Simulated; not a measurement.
# Se2Fe2, r2SCAN +U: a self-consistent calculation at fixed positions

Program: an electronic-structure code (development build), plane waves with its own PAW datasets. The cell is a known structure type with other elements put in, at an estimated volume. It was generated, and needn't be a real material.

## Input

Lengths are in Å, energies in eV and positions fractional. Keys for the starting density, mixing and convergence are left out.

```yaml
crystal:
  lattice:
    - [1.78115, 3.085039, 0.0]
    - [-1.78115, 3.085039, 0.0]
    - [0.0, 0.0, 5.397128]
  atoms:
    - { symbol: Se, position: [0.3333, 0.3334, 0.25] }
    - { symbol: Se, position: [0.6666, 0.6667, 0.75] }
    - { symbol: Fe, position: [0.0, 0.0, 0.0], spin: 4.0 }
    - { symbol: Fe, position: [0.0, 0.0, 0.5], spin: -4.0 }
kpoints:
  mp_grid: { grid: [6, 6, 4], shift: [0.0, 0.0, 0.5] }
magnetization:
  spin_polarized: true
scf:
  occupations: { method: fermi_dirac }
hamiltonian:
  pseudopotentials: { kind: paw }
  xc: r2scan
  hubbard:
    projectors: all-electron-ortho-atomic
    sites: [{ species: Fe, l: d, u_eff: 3.6 }]
basis:
  ecutwfc: 500
```

## Result

- Free energy: -19925.6980 eV per cell, -4981.4245 eV per atom (its zero depends on the PAW datasets)
- Energy extrapolated to zero smearing: -19925.6978 eV per cell
- Valence electrons: 64
- k-points at the start of the run: 42
- Spin: collinear
- Total spin moment of the cell: about 0.0 μB

Electrons near each atom are the smooth valence density's integral over a sphere (radii in Å: Se 1.40, Fe 1.40). The spheres may overlap, only waves up to 11 Å⁻¹ are summed, and the values aren't ionic charges. The spin moments are the program's own, from other spheres that don't overlap.

| Atom | Electrons | Spin moment, μB |
|---|---|---|
| Se 1 | 15.56 | 0.00 |
| Se 2 | 15.56 | 0.00 |
| Fe 3 | 15.68 | 3.29 |
| Fe 4 | 15.68 | -3.30 |

Long-wave Fourier components of the smooth valence density, as its integral over the cell times exp(-iG·r), in electrons:

| h k l | d, Å | Re | Im |
|---|---|---|---|
| 0 1 0 | 3.085 | 12.0 | 0.00 |
| 1 0 0 | 3.085 | 12.0 | 0.00 |
| 1 1 0 | 3.085 | 12.0 | 0.00 |
| 0 0 2 | 2.699 | 0.97 | 0.00 |
| 0 1 1 | 2.678 | -17.6 | 0.01 |
| 0 1 -1 | 2.678 | 17.5 | -0.01 |
| 1 0 1 | 2.678 | -17.6 | -0.01 |
| 1 0 -1 | 2.678 | 17.5 | 0.01 |
| 1 1 1 | 2.678 | 17.7 | 0.00 |
| 1 1 -1 | 2.678 | -17.5 | 0.00 |
| 0 1 2 | 2.031 | 25.0 | 0.00 |
| 0 1 -2 | 2.031 | 24.9 | 0.00 |
| 1 0 2 | 2.031 | 25.0 | 0.00 |
| 1 0 -2 | 2.031 | 24.9 | 0.00 |

This state isn't known to be the ground state.
